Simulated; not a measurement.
# Gd2Cd2O4H4, PBE: a self-consistent calculation at fixed positions

Program: an electronic-structure code (development build), plane waves with its own PAW datasets. The cell is a known structure type with other elements put in, then strained and with its atoms displaced. It was generated, and needn't be a real material.

## Input

Lengths are in Å, energies in eV and positions fractional. Keys for the starting density, mixing and convergence are left out.

```yaml
crystal:
  lattice:
    - [6.212792, 0.00109, 0.013575]
    - [0.000663, 3.744527, -0.030401]
    - [-2.420526, -0.051274, 6.288377]
  atoms:
    - { symbol: Gd, position: [0.297082, 0.248731, 0.128686] }
    - { symbol: Gd, position: [0.697568, 0.751394, 0.869209] }
    - { symbol: Cd, position: [0.238789, 0.738929, 0.432642] }
    - { symbol: Cd, position: [0.758439, 0.24625, 0.563965] }
    - { symbol: O, position: [0.089351, 0.758047, 0.911554] }
    - { symbol: O, position: [0.900314, 0.247849, 0.083884] }
    - { symbol: H, position: [0.112301, 0.752557, 0.778346] }
    - { symbol: H, position: [0.881175, 0.248101, 0.221747] }
    - { symbol: O, position: [0.565203, 0.746253, 0.160468] }
    - { symbol: O, position: [0.436805, 0.244198, 0.838032] }
    - { symbol: H, position: [0.692508, 0.754499, 0.302135] }
    - { symbol: H, position: [0.307326, 0.259004, 0.700975] }
kpoints:
  mp_grid: { grid: [3, 5, 3], shift: [0.0, 0.5, 0.5] }
magnetization:
  spin_polarized: false
scf:
  occupations: { method: fermi_dirac }
  lower_state_search: "off"
hamiltonian:
  pseudopotentials: { kind: paw }
  xc: pbe
basis:
  ecutwfc: 420
```

## Result

- Free energy: -37498.1837 eV per cell, -3124.8486 eV per atom (its zero depends on the PAW datasets)
- Energy extrapolated to zero smearing: -37497.3472 eV per cell
- Valence electrons: 104
- k-points at the start of the run: 23
- Spin: not polarised

Electrons near each atom are the smooth valence density's integral over a sphere (radii in Å: Gd 1.40, Cd 1.40, O 0.95, H 0.66). The spheres may overlap, only waves up to 11 Å⁻¹ are summed, and the values aren't ionic charges.

| Atom | Electrons |
|---|---|
| Gd 1 | 15.93 |
| Gd 2 | 15.95 |
| Cd 3 | 18.79 |
| Cd 4 | 18.79 |
| O 5 | 5.88 |
| O 6 | 5.86 |
| H 7 | 1.09 |
| H 8 | 1.04 |
| O 9 | 5.82 |
| O 10 | 5.84 |
| H 11 | 0.99 |
| H 12 | 1.02 |

Long-wave Fourier components of the smooth valence density, as its integral over the cell times exp(-iG·r), in electrons:

| h k l | d, Å | Re | Im |
|---|---|---|---|
| 0 0 1 | 6.293 | 3.70 | -0.04 |
| 1 0 0 | 5.803 | -7.54 | 0.26 |
| 1 0 -1 | 5.316 | 19.7 | 0.28 |
| 0 1 0 | 3.744 | -0.11 | -0.04 |
| 1 0 1 | 3.663 | -25.3 | -0.30 |
| 1 0 -2 | 3.305 | 1.56 | 0.31 |
| 0 1 -1 | 3.241 | 2.95 | -0.85 |
| 0 1 1 | 3.195 | -0.86 | 0.83 |
| 1 -1 0 | 3.154 | -7.84 | 1.05 |
| 0 0 2 | 3.147 | 15.9 | 0.49 |
| 1 1 0 | 3.138 | 8.05 | 1.22 |
| 2 0 -1 | 3.087 | 12.5 | -0.67 |
| 1 1 -1 | 3.074 | -29.3 | -1.24 |
| 1 -1 -1 | 3.049 | 29.0 | -1.17 |

This state isn't known to be the ground state.
